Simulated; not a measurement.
# Lu2Si2Ru, PBEsol with spin-orbit coupling: a self-consistent calculation at fixed positions

Program: an electronic-structure code (development build), plane waves with its own PAW datasets. The cell is a known structure type with other elements put in, at an estimated volume. It was generated, and needn't be a real material.

## Input

Lengths are in Å, energies in eV and positions fractional. Keys for the starting density, mixing and convergence are left out.

```yaml
crystal:
  lattice:
    - [0.0, 0.0, 4.018606]
    - [4.226516, -2.843457, 2.009303]
    - [4.226516, 2.843457, -2.009303]
  atoms:
    - { symbol: Lu, position: [0.5, 0.71113, 0.71113] }
    - { symbol: Lu, position: [0.5, 0.28887, 0.28887] }
    - { symbol: Si, position: [0.7893, 0.7107, 0.2893] }
    - { symbol: Si, position: [0.2107, 0.2893, 0.7107] }
    - { symbol: Ru, position: [0.0, 0.0, 0.0] }
kpoints:
  mp_grid: { grid: [6, 4, 4], shift: [0.5, 0.0, 0.0] }
magnetization:
  noncollinear: true
  spin_orbit: true
scf:
  occupations: { method: fermi_dirac }
hamiltonian:
  pseudopotentials: { kind: paw_fr }
  xc: pbesol
basis:
  ecutwfc: 420
```

## Result

- Free energy: -36321.3402 eV per cell, -7264.2680 eV per atom (its zero depends on the PAW datasets)
- Energy extrapolated to zero smearing: -36321.2892 eV per cell
- Valence electrons: 74
- k-points at the start of the run: 30
- Spin: spinor wavefunctions, with every site's spin moment under 0.01 μB

Electrons near each atom are the smooth valence density's integral over a sphere (radii in Å: Lu 1.40, Si 1.40, Ru 1.40). The spheres may overlap, only waves up to 11 Å⁻¹ are summed, and the values aren't ionic charges.

| Atom | Electrons |
|---|---|
| Lu 1 | 22.90 |
| Lu 2 | 22.90 |
| Si 3 | 3.53 |
| Si 4 | 3.53 |
| Ru 5 | 15.04 |

Long-wave Fourier components of the smooth valence density, as its integral over the cell times exp(-iG·r), in electrons:

| h k l | d, Å | Re | Im |
|---|---|---|---|
| 0 0 1 | 4.718 | 1.63 | 0.00 |
| 0 1 0 | 4.718 | 1.63 | 0.00 |
| 0 1 1 | 4.226 | -19.2 | 0.00 |
| 1 0 -1 | 3.629 | 17.0 | 0.00 |
| 1 1 0 | 3.629 | 17.0 | 0.00 |
| 1 0 0 | 3.282 | -24.9 | 0.00 |
| 1 1 -1 | 3.282 | -24.9 | 0.00 |
| 0 1 -1 | 2.844 | 40.7 | 0.00 |
| 1 0 -2 | 2.592 | 36.1 | 0.00 |
| 1 1 1 | 2.592 | 36.1 | 0.00 |
| 1 2 0 | 2.592 | 36.1 | 0.00 |
| 1 -1 -1 | 2.592 | 36.1 | 0.00 |
| 0 1 2 | 2.525 | 28.2 | 0.00 |
| 0 2 1 | 2.525 | 28.2 | 0.00 |

This state isn't known to be the ground state.
